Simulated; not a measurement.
# Tl4Se3, r2SCAN: a self-consistent calculation at fixed positions

Program: an electronic-structure code (development build), plane waves with its own PAW datasets. The cell is a crystal's, with a point defect. It was generated, and needn't be a real material.

## Input

Lengths are in Å, energies in eV and positions fractional. Keys for the starting density, mixing and convergence are left out.

```yaml
crystal:
  lattice:
    - [-4.259207, 4.077361, 3.35564]
    - [4.272952, -4.178378, 3.487124]
    - [4.227873, 4.147044, -3.471377]
  atoms:
    - { symbol: Tl, position: [0.254, 0.256334, 0.015004] }
    - { symbol: Tl, position: [0.746327, 0.738042, 0.980397] }
    - { symbol: Tl, position: [0.761767, 0.255625, 0.481079] }
    - { symbol: Tl, position: [0.242174, 0.734795, 0.507444] }
    - { symbol: Se, position: [0.675882, 0.207601, 0.862858] }
    - { symbol: Se, position: [0.204543, 0.321165, 0.504529] }
    - { symbol: Se, position: [0.324283, 0.855788, 0.13405] }
kpoints:
  mp_grid: { grid: [4, 4, 3], shift: [0.5, 0.5, 0.5] }
magnetization:
  spin_polarized: false
scf:
  occupations: { method: fermi_dirac }
  lower_state_search: "off"
hamiltonian:
  pseudopotentials: { kind: paw }
  xc: r2scan
total_charge: 2
basis:
  ecutwfc: 500
```

## Result

- Free energy: -62281.5718 eV per cell, -8897.3674 eV per atom (its zero depends on the PAW datasets)
- Energy extrapolated to zero smearing: -62281.5266 eV per cell
- Valence electrons: 98
- k-points at the start of the run: 24
- Spin: not polarised

Electrons near each atom are the smooth valence density's integral over a sphere (radii in Å: Tl 1.40, Se 1.40). The spheres may overlap, only waves up to 11 Å⁻¹ are summed, and the values aren't ionic charges.

| Atom | Electrons |
|---|---|
| Tl 1 | 11.06 |
| Tl 2 | 11.07 |
| Tl 3 | 11.12 |
| Tl 4 | 11.07 |
| Se 5 | 14.67 |
| Se 6 | 14.71 |
| Se 7 | 14.73 |

Long-wave Fourier components of the smooth valence density, as its integral over the cell times exp(-iG·r), in electrons:

| h k l | d, Å | Re | Im |
|---|---|---|---|
| 1 -1 0 | 5.932 | -17.4 | 4.55 |
| 0 0 1 | 5.888 | 4.65 | 0.13 |
| 0 1 0 | 5.339 | 3.80 | -15.2 |
| 0 1 -1 | 5.335 | -0.59 | 15.0 |
| 1 0 -1 | 5.320 | 5.02 | 13.4 |
| 1 0 0 | 5.186 | -7.85 | -13.4 |
| 1 -1 -1 | 4.250 | 10.1 | -14.2 |
| 1 -1 1 | 4.111 | 9.53 | -12.0 |
| 1 1 -1 | 3.420 | 3.67 | -6.18 |
| 1 -2 0 | 3.337 | -20.6 | 0.23 |
| 1 0 -2 | 3.312 | 31.9 | -11.5 |
| 1 -2 1 | 3.301 | 16.5 | -1.04 |
| 2 -1 -1 | 3.290 | -14.5 | 3.75 |
| 0 1 1 | 3.284 | 24.3 | 5.78 |

This state isn't known to be the ground state.
